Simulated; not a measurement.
# Se2Cu2B2, PBE: a self-consistent calculation at fixed positions

Program: an electronic-structure code (development build), plane waves with its own PAW datasets. The cell is a known structure type with other elements put in, then strained and with its atoms displaced. It was generated, and needn't be a real material.

## Input

Lengths are in Å, energies in eV and positions fractional. Keys for the starting density, mixing and convergence are left out.

```yaml
crystal:
  lattice:
    - [2.047877, 3.447183, 0.010767]
    - [-1.961041, 3.397048, -0.016675]
    - [0.046776, -0.005814, 6.727493]
  atoms:
    - { symbol: Se, position: [0.401478, 0.207343, 0.756651] }
    - { symbol: Se, position: [0.710935, 0.599363, 0.227715] }
    - { symbol: Cu, position: [0.311377, 0.289929, 0.257726] }
    - { symbol: Cu, position: [0.61679, 0.644637, 0.649976] }
    - { symbol: B, position: [0.00922, 0.909026, 0.992597] }
    - { symbol: B, position: [0.042548, 0.931863, 0.478148] }
kpoints:
  mp_grid: { grid: [5, 5, 3], shift: [0.5, 0.0, 0.5] }
magnetization:
  spin_polarized: false
scf:
  occupations: { method: fermi_dirac }
  lower_state_search: "off"
hamiltonian:
  pseudopotentials: { kind: paw }
  xc: pbe
basis:
  ecutwfc: 420
```

## Result

- Free energy: -24492.7849 eV per cell, -4082.1308 eV per atom (its zero depends on the PAW datasets)
- Energy extrapolated to zero smearing: -24492.7642 eV per cell
- Valence electrons: 76
- k-points at the start of the run: 38
- Spin: not polarised

Electrons near each atom are the smooth valence density's integral over a sphere (radii in Å: Se 1.40, Cu 1.40, B 1.15). The spheres may overlap, only waves up to 11 Å⁻¹ are summed, and the values aren't ionic charges.

| Atom | Electrons |
|---|---|
| Se 1 | 15.20 |
| Se 2 | 15.23 |
| Cu 3 | 18.80 |
| Cu 4 | 18.85 |
| B 5 | 2.07 |
| B 6 | 2.17 |

Long-wave Fourier components of the smooth valence density, as its integral over the cell times exp(-iG·r), in electrons:

| h k l | d, Å | Re | Im |
|---|---|---|---|
| 0 0 1 | 6.727 | -8.69 | -3.47 |
| 1 0 0 | 3.497 | -26.8 | 0.09 |
| 1 1 0 | 3.421 | -24.1 | -8.70 |
| 0 1 0 | 3.421 | -17.0 | -5.77 |
| 0 0 2 | 3.364 | -39.7 | -14.7 |
| 1 0 1 | 3.117 | 1.38 | -13.5 |
| 1 0 -1 | 3.089 | 10.6 | 6.19 |
| 0 1 -1 | 3.065 | 10.8 | -13.5 |
| 1 1 -1 | 3.052 | -3.38 | 1.08 |
| 1 1 1 | 3.047 | 3.60 | 13.7 |
| 0 1 1 | 3.034 | -2.36 | 2.45 |
| 1 0 2 | 2.438 | 31.5 | 14.8 |
| 0 1 -2 | 2.414 | -1.38 | 3.96 |
| 1 0 -2 | 2.411 | 6.53 | -3.22 |

This state isn't known to be the ground state.
